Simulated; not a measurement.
# Fe4C8Ce4, PBE: a self-consistent calculation at fixed positions

Program: an electronic-structure code (development build), plane waves with its own PAW datasets. The cell is a known structure type with other elements put in, at an estimated volume. It was generated, and needn't be a real material.

## Input

Lengths are in Å, energies in eV and positions fractional. Keys for the starting density, mixing and convergence are left out.

```yaml
crystal:
  lattice:
    - [3.932472, 0.0, 0.0]
    - [0.0, 3.932472, 0.0]
    - [0.0, 0.0, 15.290997]
  atoms:
    - { symbol: Fe, position: [0.148, 0.1533, 0.594] }
    - { symbol: Fe, position: [0.8467, 0.148, 0.344] }
    - { symbol: Fe, position: [0.852, 0.8467, 0.094] }
    - { symbol: Fe, position: [0.1533, 0.852, 0.844] }
    - { symbol: C, position: [0.145, 0.165, 0.4605] }
    - { symbol: C, position: [0.835, 0.145, 0.2105] }
    - { symbol: C, position: [0.855, 0.835, 0.9605] }
    - { symbol: C, position: [0.165, 0.855, 0.7105] }
    - { symbol: C, position: [0.15, 0.647, 0.637] }
    - { symbol: C, position: [0.353, 0.15, 0.387] }
    - { symbol: C, position: [0.85, 0.353, 0.137] }
    - { symbol: C, position: [0.647, 0.85, 0.887] }
    - { symbol: Ce, position: [0.3485, 0.3517, 0.0] }
    - { symbol: Ce, position: [0.6483, 0.3485, 0.75] }
    - { symbol: Ce, position: [0.6515, 0.6483, 0.5] }
    - { symbol: Ce, position: [0.3517, 0.6515, 0.25] }
kpoints:
  mp_grid: { grid: [5, 5, 2], shift: [0.0, 0.0, 0.5] }
magnetization:
  spin_polarized: false
scf:
  occupations: { method: fermi_dirac }
  lower_state_search: "off"
hamiltonian:
  pseudopotentials: { kind: paw }
  xc: pbe
total_charge: -2
basis:
  ecutwfc: 420
```

## Result

- Free energy: -46208.0925 eV per cell, -2888.0058 eV per atom (its zero depends on the PAW datasets)
- Energy extrapolated to zero smearing: -46207.7157 eV per cell
- Valence electrons: 146
- k-points at the start of the run: 7
- Spin: not polarised

Electrons near each atom are the smooth valence density's integral over a sphere (radii in Å: Fe 1.40, C 1.06, Ce 1.40). The spheres may overlap, only waves up to 11 Å⁻¹ are summed, and the values aren't ionic charges.

| Atom | Electrons |
|---|---|
| Fe 1 | 16.17 |
| Fe 2 | 16.17 |
| Fe 3 | 16.17 |
| Fe 4 | 16.17 |
| C 5 | 4.13 |
| C 6 | 4.13 |
| C 7 | 4.13 |
| C 8 | 4.13 |
| C 9 | 4.13 |
| C 10 | 4.13 |
| C 11 | 4.13 |
| C 12 | 4.13 |
| Ce 13 | 9.40 |
| Ce 14 | 9.40 |
| Ce 15 | 9.40 |
| Ce 16 | 9.40 |

Long-wave Fourier components of the smooth valence density, as its integral over the cell times exp(-iG·r), in electrons:

| h k l | d, Å | Re | Im |
|---|---|---|---|
| 0 1 0 | 3.933 | 21.4 | 0.00 |
| 1 0 0 | 3.933 | 21.4 | 0.00 |
| 0 0 4 | 3.823 | -15.7 | -23.6 |
| 0 1 1 | 3.808 | -6.96 | 23.2 |
| 0 1 -1 | 3.808 | 6.96 | 23.2 |
| 1 0 1 | 3.808 | 23.2 | 6.96 |
| 1 0 -1 | 3.808 | -23.2 | 6.96 |
| 0 1 2 | 3.497 | 0.00 | 6.78 |
| 0 1 -2 | 3.497 | 0.00 | -6.78 |
| 1 0 2 | 3.497 | 0.00 | -6.78 |
| 1 0 -2 | 3.497 | 0.00 | 6.78 |
| 0 1 3 | 3.114 | 1.86 | -23.3 |
| 0 1 -3 | 3.114 | -1.86 | -23.3 |
| 1 0 3 | 3.114 | 23.3 | 1.86 |

This state isn't known to be the ground state.
